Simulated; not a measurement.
# Cs3V2O8, a composed functional: a self-consistent calculation at fixed positions

Program: an electronic-structure code (development build), plane waves with its own PAW datasets. The cell is a known structure type with other elements put in, then strained and with its atoms displaced. It was generated, and needn't be a real material.

## Input

Lengths are in Å, energies in eV and positions fractional. Keys for the starting density, mixing and convergence are left out.

```yaml
crystal:
  lattice:
    - [6.069718, -0.089757, -0.069583]
    - [-3.112591, 5.440569, 0.212359]
    - [-3.1465, 2.096058, 7.543646]
  atoms:
    - { symbol: Cs, position: [0.008969, 0.98181, 0.010518] }
    - { symbol: Cs, position: [0.802088, 0.201771, 0.377837] }
    - { symbol: Cs, position: [0.204663, 0.785162, 0.608394] }
    - { symbol: V, position: [0.416285, 0.590846, 0.221734] }
    - { symbol: V, position: [0.603616, 0.416843, 0.781955] }
    - { symbol: O, position: [0.75978, 0.733221, 0.296487] }
    - { symbol: O, position: [0.274841, 0.732273, 0.301663] }
    - { symbol: O, position: [0.264591, 0.238273, 0.288686] }
    - { symbol: O, position: [0.729071, 0.762328, 0.695086] }
    - { symbol: O, position: [0.73143, 0.273717, 0.696376] }
    - { symbol: O, position: [0.265277, 0.285649, 0.703197] }
    - { symbol: O, position: [0.32215, 0.667573, 0.979883] }
    - { symbol: O, position: [0.685408, 0.340338, 0.014021] }
kpoints:
  mp_grid: { grid: [4, 4, 3], shift: [0.5, 0.0, 0.0] }
magnetization:
  spin_polarized: false
scf:
  occupations: { method: fermi_dirac }
  lower_state_search: "off"
hamiltonian:
  pseudopotentials: { kind: paw }
  xc: { exchange: rpw86, correlation: lyp }
basis:
  ecutwfc: 420
```

## Result

- Free energy: -27628.8573 eV per cell, -2125.2967 eV per atom (its zero depends on the PAW datasets)
- Energy extrapolated to zero smearing: -27628.5855 eV per cell
- Valence electrons: 101
- k-points at the start of the run: 24
- Spin: not polarised

Electrons near each atom are the smooth valence density's integral over a sphere (radii in Å: Cs 1.40, V 1.40, O 0.95). The spheres may overlap, only waves up to 11 Å⁻¹ are summed, and the values aren't ionic charges.

| Atom | Electrons |
|---|---|
| Cs 1 | 6.67 |
| Cs 2 | 6.71 |
| Cs 3 | 6.70 |
| V 4 | 13.49 |
| V 5 | 13.91 |
| O 6 | 5.57 |
| O 7 | 5.47 |
| O 8 | 5.52 |
| O 9 | 5.54 |
| O 10 | 5.45 |
| O 11 | 5.56 |
| O 12 | 5.50 |
| O 13 | 5.58 |

Long-wave Fourier components of the smooth valence density, as its integral over the cell times exp(-iG·r), in electrons:

| h k l | d, Å | Re | Im |
|---|---|---|---|
| 0 0 1 | 7.436 | 1.77 | -0.97 |
| 1 -1 -1 | 5.265 | -15.3 | -0.39 |
| 0 1 0 | 5.157 | -17.2 | 1.51 |
| 1 0 0 | 5.101 | -15.6 | 0.84 |
| 0 1 1 | 4.980 | 7.69 | -2.05 |
| 1 -1 0 | 4.729 | 9.60 | -0.66 |
| 1 0 -1 | 4.706 | 9.44 | 0.72 |
| 1 -1 -2 | 3.965 | -18.5 | 0.40 |
| 1 0 1 | 3.838 | -16.9 | -0.76 |
| 0 1 -1 | 3.752 | -17.2 | 1.35 |
| 0 0 2 | 3.718 | -26.7 | -0.65 |
| 0 1 2 | 3.553 | 18.8 | 0.74 |
| 1 0 -2 | 3.370 | 18.7 | -0.74 |
| 1 -1 1 | 3.342 | 18.5 | -2.16 |

This state isn't known to be the ground state.
